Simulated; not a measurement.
# Sb2Te3, PBE: a self-consistent calculation at fixed positions

Program: an electronic-structure code (development build), plane waves with its own PAW datasets. The cell is strained, with displaced atoms. It was generated, and needn't be a real material.

## Input

Lengths are in Å, energies in eV and positions fractional. Keys for the starting density, mixing and convergence are left out.

```yaml
crystal:
  lattice:
    - [2.179444, 3.821933, -0.087785]
    - [-2.102552, 3.777539, 0.001884]
    - [-0.239135, -2.651243, 10.248104]
  atoms:
    - { symbol: Sb, position: [0.442045, 0.377863, 0.189785] }
    - { symbol: Sb, position: [0.563542, 0.563934, 0.795256] }
    - { symbol: Te, position: [0.816668, 0.761261, 0.333762] }
    - { symbol: Te, position: [0.200179, 0.200546, 0.65726] }
    - { symbol: Te, position: [0.0622, 0.907447, 0.995379] }
kpoints:
  mp_grid: { grid: [5, 5, 2], shift: [0.0, 0.0, 0.5] }
magnetization:
  spin_polarized: false
scf:
  occupations: { method: fermi_dirac }
  lower_state_search: "off"
hamiltonian:
  pseudopotentials: { kind: paw }
  xc: pbe
basis:
  ecutwfc: 420
```

## Result

- Free energy: -33908.8440 eV per cell, -6781.7688 eV per atom (its zero depends on the PAW datasets)
- Energy extrapolated to zero smearing: -33908.8281 eV per cell
- Valence electrons: 78
- k-points at the start of the run: 25
- Spin: not polarised

Electrons near each atom are the smooth valence density's integral over a sphere (radii in Å: Sb 1.40, Te 1.40). The spheres may overlap, only waves up to 11 Å⁻¹ are summed, and the values aren't ionic charges.

| Atom | Electrons |
|---|---|
| Sb 1 | 12.98 |
| Sb 2 | 12.99 |
| Te 3 | 14.09 |
| Te 4 | 14.12 |
| Te 5 | 14.09 |

Long-wave Fourier components of the smooth valence density, as the integral over the cell of the density times exp(-iG·r), in electrons:

| h k l | d, Å | Re | Im |
|---|---|---|---|
| 0 0 1 | 10.211 | 8.41 | 0.42 |
| 0 0 2 | 5.105 | -17.3 | -1.65 |
| 1 1 -1 | 3.780 | -1.29 | 0.34 |
| 1 0 0 | 3.711 | -0.95 | -4.27 |
| 1 0 -1 | 3.692 | -10.4 | -2.79 |
| 0 1 0 | 3.681 | -3.46 | 3.40 |
| 1 1 0 | 3.668 | 3.54 | 2.71 |
| 0 1 -1 | 3.573 | -5.90 | 4.48 |
| 1 1 -2 | 3.433 | 9.59 | 0.23 |
| 0 0 3 | 3.404 | 14.8 | 0.36 |
| 0 1 1 | 3.362 | 8.55 | 4.65 |
| 1 0 1 | 3.313 | 9.39 | -4.26 |
| 1 0 -2 | 3.275 | 40.7 | -7.93 |
| 1 1 1 | 3.197 | 44.8 | 7.59 |

This state isn't known to be the ground state.
